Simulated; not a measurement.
# Cs2Gd2S4, PBE +U: a self-consistent calculation at fixed positions

Program: an electronic-structure code (development build), plane waves with its own PAW datasets. The cell matches entry 4004081 of the Crystallography Open Database, at 0.984 times its volume per atom.

## Input

Lengths are in Å, energies in eV and positions fractional. Keys for the starting density, mixing and convergence are left out.

```yaml
crystal:
  lattice:
    - [2.0477016, 1.18223628, 7.97109789]
    - [-2.0477016, 1.18223628, 7.97109789]
    - [0.0, -4.72896503, 15.94219578]
  atoms:
    - { symbol: Cs, position: [0.0, 0.0, 0.0] }
    - { symbol: Cs, position: [0.0, 0.0, 0.5] }
    - { symbol: Gd, position: [0.5, 0.5, 0.25], spin: 7.0 }
    - { symbol: Gd, position: [0.5, 0.5, 0.75], spin: -7.0 }
    - { symbol: S, position: [0.2336, 0.2336, 0.1168] }
    - { symbol: S, position: [0.2336, 0.2336, 0.6168] }
    - { symbol: S, position: [0.7664, 0.7664, 0.3832] }
    - { symbol: S, position: [0.7664, 0.7664, 0.8832] }
kpoints:
  mp_grid: { grid: [5, 5, 3], shift: [0.5, 0.5, 0.0] }
magnetization:
  spin_polarized: true
scf:
  occupations: { method: fermi_dirac, width: 0.0128 }
hamiltonian:
  pseudopotentials: { kind: paw }
  xc: pbe
  hubbard:
    projectors: all-electron-ortho-atomic
    sites: [{ species: Gd, l: f, u_eff: 7.05 }]
basis:
  ecutwfc: 420
```

## Result

- Free energy: -33628.2244 eV per cell, -4203.5280 eV per atom (its zero depends on the PAW datasets)
- Energy extrapolated to zero smearing: -33628.2244 eV per cell
- Valence electrons: 78
- k-points at the start of the run: 24
- Spin: collinear
- Total spin moment of the cell: about 0.0 μB

Electrons near each atom are the smooth valence density's integral over a sphere (radii in Å: Cs 1.40, Gd 1.40, S 1.32). The spheres may overlap, only waves up to 11 Å⁻¹ are summed, and the values aren't ionic charges. The spin moments are the program's own, from other spheres that don't overlap.

| Atom | Electrons | Spin moment, μB |
|---|---|---|
| Cs 1 | 6.73 | 0.00 |
| Cs 2 | 6.73 | 0.00 |
| Gd 3 | 15.56 | 7.00 |
| Gd 4 | 15.56 | -7.00 |
| S 5 | 5.36 | -0.01 |
| S 6 | 5.36 | 0.01 |
| S 7 | 5.36 | -0.01 |
| S 8 | 5.36 | 0.01 |

Long-wave Fourier components of the smooth valence density, as its integral over the cell times exp(-iG·r), in electrons:

| h k l | d, Å | Re | Im |
|---|---|---|---|
| 1 1 2 | 7.971 | -24.2 | 0.00 |
| 2 2 4 | 3.986 | 21.7 | 0.00 |
| 0 1 0 | 3.508 | -13.9 | 0.00 |
| 1 0 0 | 3.508 | -13.9 | 0.00 |
| 0 0 2 | 3.508 | -13.9 | 0.00 |
| 0 1 2 | 3.400 | 17.5 | 0.00 |
| 1 0 2 | 3.400 | 17.5 | 0.00 |
| 1 1 0 | 3.400 | 17.5 | 0.00 |
| 1 2 2 | 3.050 | 37.4 | 0.00 |
| 2 1 2 | 3.050 | 37.4 | 0.00 |
| 1 1 4 | 3.050 | 37.4 | 0.00 |
| 1 2 4 | 2.849 | -9.63 | 0.00 |
| 2 1 4 | 2.849 | -9.63 | 0.00 |
| 2 2 2 | 2.849 | -9.63 | 0.00 |

This state isn't known to be the ground state.
